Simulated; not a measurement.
# Os2B4, r2SCAN: a self-consistent calculation at fixed positions

Program: an electronic-structure code (development build), plane waves with its own PAW datasets. The cell matches entry 1510803 of the Crystallography Open Database, at 1.029 times its volume per atom.

## Input

Lengths are in Å, energies in eV and positions fractional. Keys for the starting density, mixing and convergence are left out.

```yaml
crystal:
  lattice:
    - [4.72877379, 0.0, 0.0]
    - [0.0, 2.8994531, 0.0]
    - [0.0, 0.0, 4.13515317]
  atoms:
    - { symbol: Os, position: [0.25, 0.25, 0.1535] }
    - { symbol: Os, position: [0.75, 0.75, 0.8465] }
    - { symbol: B, position: [0.058, 0.25, 0.632] }
    - { symbol: B, position: [0.442, 0.25, 0.632] }
    - { symbol: B, position: [0.558, 0.75, 0.368] }
    - { symbol: B, position: [0.942, 0.75, 0.368] }
kpoints:
  mp_grid: { grid: [4, 6, 4], shift: [0.0, 0.5, 0.0] }
magnetization:
  spin_polarized: false
scf:
  occupations: { method: fermi_dirac }
  lower_state_search: "off"
hamiltonian:
  pseudopotentials: { kind: paw }
  xc: r2scan
basis:
  ecutwfc: 500
```

## Result

- Free energy: -23422.7604 eV per cell, -3903.7934 eV per atom (its zero depends on the PAW datasets)
- Energy extrapolated to zero smearing: -23422.7373 eV per cell
- Valence electrons: 44
- k-points at the start of the run: 27
- Spin: not polarised

Electrons near each atom are the smooth valence density's integral over a sphere (radii in Å: Os 1.40, B 1.15). The spheres may overlap, only waves up to 11 Å⁻¹ are summed, and the values aren't ionic charges.

| Atom | Electrons |
|---|---|
| Os 1 | 15.31 |
| Os 2 | 15.31 |
| B 3 | 3.32 |
| B 4 | 3.32 |
| B 5 | 3.32 |
| B 6 | 3.32 |

Long-wave Fourier components of the smooth valence density, as its integral over the cell times exp(-iG·r), in electrons:

| h k l | d, Å | Re | Im |
|---|---|---|---|
| 0 0 1 | 4.135 | 7.94 | 0.00 |
| 1 0 1 | 3.113 | -14.0 | 0.00 |
| 1 0 -1 | 3.113 | 14.0 | 0.00 |
| 1 1 0 | 2.472 | -15.8 | 0.00 |
| 1 -1 0 | 2.472 | 15.8 | 0.00 |
| 0 1 1 | 2.374 | -8.68 | 0.00 |
| 0 1 -1 | 2.374 | 8.68 | 0.00 |
| 2 0 0 | 2.364 | -11.0 | 0.00 |
| 1 1 1 | 2.122 | -5.74 | 0.00 |
| 1 1 -1 | 2.122 | -5.74 | 0.00 |
| 1 -1 1 | 2.122 | 5.74 | 0.00 |
| 1 -1 -1 | 2.122 | 5.74 | 0.00 |
| 0 0 2 | 2.068 | -4.27 | 0.00 |
| 2 0 1 | 2.053 | -7.13 | 0.00 |

This state isn't known to be the ground state.
